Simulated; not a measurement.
# NiBr2, a composed functional: a self-consistent calculation at fixed positions

Program: an electronic-structure code (development build), plane waves with its own PAW datasets. The cell is strained, with displaced atoms. It was generated, and needn't be a real material.

## Input

Lengths are in Å, energies in eV and positions fractional. Keys for the starting density, mixing and convergence are left out.

```yaml
crystal:
  lattice:
    - [1.774271, 3.230588, 0.031627]
    - [-1.844421, 3.271089, 0.03389]
    - [0.01966, -2.104994, 6.125178]
  atoms:
    - { symbol: Ni, position: [0.007181, 0.06072, 0.991839] }
    - { symbol: Br, position: [0.170776, 0.295574, 0.74186] }
    - { symbol: Br, position: [0.701608, 0.731069, 0.221162] }
kpoints:
  mp_grid: { grid: [6, 6, 3], shift: [0.5, 0.5, 0.5] }
magnetization:
  spin_polarized: false
scf:
  occupations: { method: fermi_dirac }
  lower_state_search: "off"
hamiltonian:
  pseudopotentials: { kind: paw }
  xc: { exchange: { pbe: 0.54, slater: 0.46 }, correlation: pbe }
basis:
  ecutwfc: 420
```

## Result

- Free energy: -11243.1643 eV per cell, -3747.7214 eV per atom (its zero depends on the PAW datasets)
- Energy extrapolated to zero smearing: -11243.0670 eV per cell
- Valence electrons: 32
- k-points at the start of the run: 54
- Spin: not polarised

Electrons near each atom are the smooth valence density's integral over a sphere (radii in Å: Ni 1.38, Br 1.40). The spheres may overlap, only waves up to 11 Å⁻¹ are summed, and the values aren't ionic charges.

| Atom | Electrons |
|---|---|
| Ni 1 | 17.40 |
| Br 2 | 6.00 |
| Br 3 | 6.04 |

Long-wave Fourier components of the smooth valence density, as the integral over the cell of the density times exp(-iG·r), in electrons:

| h k l | d, Å | Re | Im |
|---|---|---|---|
| 0 0 1 | 6.146 | 17.3 | 0.96 |
| 1 1 -1 | 3.189 | 12.5 | -6.33 |
| 0 1 0 | 3.150 | 11.6 | -5.05 |
| 1 0 0 | 3.092 | 14.2 | -0.40 |
| 1 1 0 | 3.084 | 6.90 | -7.55 |
| 0 0 2 | 3.073 | 7.98 | 0.05 |
| 0 1 -1 | 3.006 | 6.80 | -4.60 |
| 1 0 -1 | 2.958 | 8.22 | -2.83 |
| 0 1 1 | 2.637 | 16.0 | -4.00 |
| 1 1 -2 | 2.631 | 15.1 | -6.07 |
| 1 0 1 | 2.602 | 16.1 | 2.04 |
| 1 1 1 | 2.463 | 10.7 | -4.80 |
| 0 1 -2 | 2.400 | 10.8 | -5.65 |
| 1 0 -2 | 2.377 | 11.0 | -1.91 |

This state isn't known to be the ground state. Spin polarisation was switched off, and a magnetic state may lie much lower.
